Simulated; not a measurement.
# Cm2Cl6, LDA: a self-consistent calculation at fixed positions

Program: an electronic-structure code (development build), plane waves with its own PAW datasets. The cell is strained, with displaced atoms. It was generated, and needn't be a real material.

## Input

Lengths are in Å, energies in eV and positions fractional. Keys for the starting density, mixing and convergence are left out.

```yaml
crystal:
  lattice:
    - [3.576917, 6.348772, 0.086988]
    - [-3.708495, 6.424739, -0.079762]
    - [0.094633, 0.002368, 4.359062]
  atoms:
    - { symbol: Cm, position: [0.327689, 0.370643, 0.231893] }
    - { symbol: Cm, position: [0.632081, 0.667569, 0.764935] }
    - { symbol: Cl, position: [0.406001, 0.901655, 0.234593] }
    - { symbol: Cl, position: [0.086072, 0.293266, 0.725029] }
    - { symbol: Cl, position: [0.728735, 0.372345, 0.236333] }
    - { symbol: Cl, position: [0.613522, 0.087931, 0.741523] }
    - { symbol: Cl, position: [0.895777, 0.692328, 0.266951] }
    - { symbol: Cl, position: [0.321655, 0.605655, 0.724853] }
kpoints:
  mp_grid: { grid: [3, 3, 4], shift: [0.0, 0.0, 0.5] }
magnetization:
  spin_polarized: false
scf:
  occupations: { method: fermi_dirac }
  lower_state_search: "off"
hamiltonian:
  pseudopotentials: { kind: paw }
  xc: lda
basis:
  ecutwfc: 420
```

## Result

- Free energy: -37834.4027 eV per cell, -4729.3003 eV per atom (its zero depends on the PAW datasets)
- Energy extrapolated to zero smearing: -37833.5935 eV per cell
- Valence electrons: 78
- k-points at the start of the run: 18
- Spin: not polarised

Electrons near each atom are the smooth valence density's integral over a sphere (radii in Å: Cm 1.40, Cl 1.28). The spheres may overlap, only waves up to 11 Å⁻¹ are summed, and the values aren't ionic charges.

| Atom | Electrons |
|---|---|
| Cm 1 | 15.29 |
| Cm 2 | 15.38 |
| Cl 3 | 6.21 |
| Cl 4 | 6.14 |
| Cl 5 | 6.16 |
| Cl 6 | 6.15 |
| Cl 7 | 6.18 |
| Cl 8 | 6.28 |

Long-wave Fourier components of the smooth valence density, as its integral over the cell times exp(-iG·r), in electrons:

| h k l | d, Å | Re | Im |
|---|---|---|---|
| 1 1 0 | 6.386 | -12.6 | -1.85 |
| 0 1 0 | 6.381 | -20.4 | 1.63 |
| 1 0 0 | 6.268 | -20.1 | -0.39 |
| 0 0 1 | 4.356 | 1.20 | -0.02 |
| 1 2 0 | 3.708 | 12.4 | -2.69 |
| 0 1 -1 | 3.663 | 10.0 | -2.49 |
| 1 0 1 | 3.645 | -12.7 | -2.76 |
| 2 1 0 | 3.642 | 12.2 | 1.26 |
| 1 -1 0 | 3.639 | 12.2 | 7.23 |
| 1 1 1 | 3.601 | 13.6 | 0.52 |
| 1 1 -1 | 3.595 | -14.0 | -1.96 |
| 0 1 1 | 3.535 | -11.0 | 2.24 |
| 1 0 -1 | 3.513 | 8.00 | 3.32 |
| 2 2 0 | 3.193 | -16.9 | -0.13 |

This state isn't known to be the ground state.
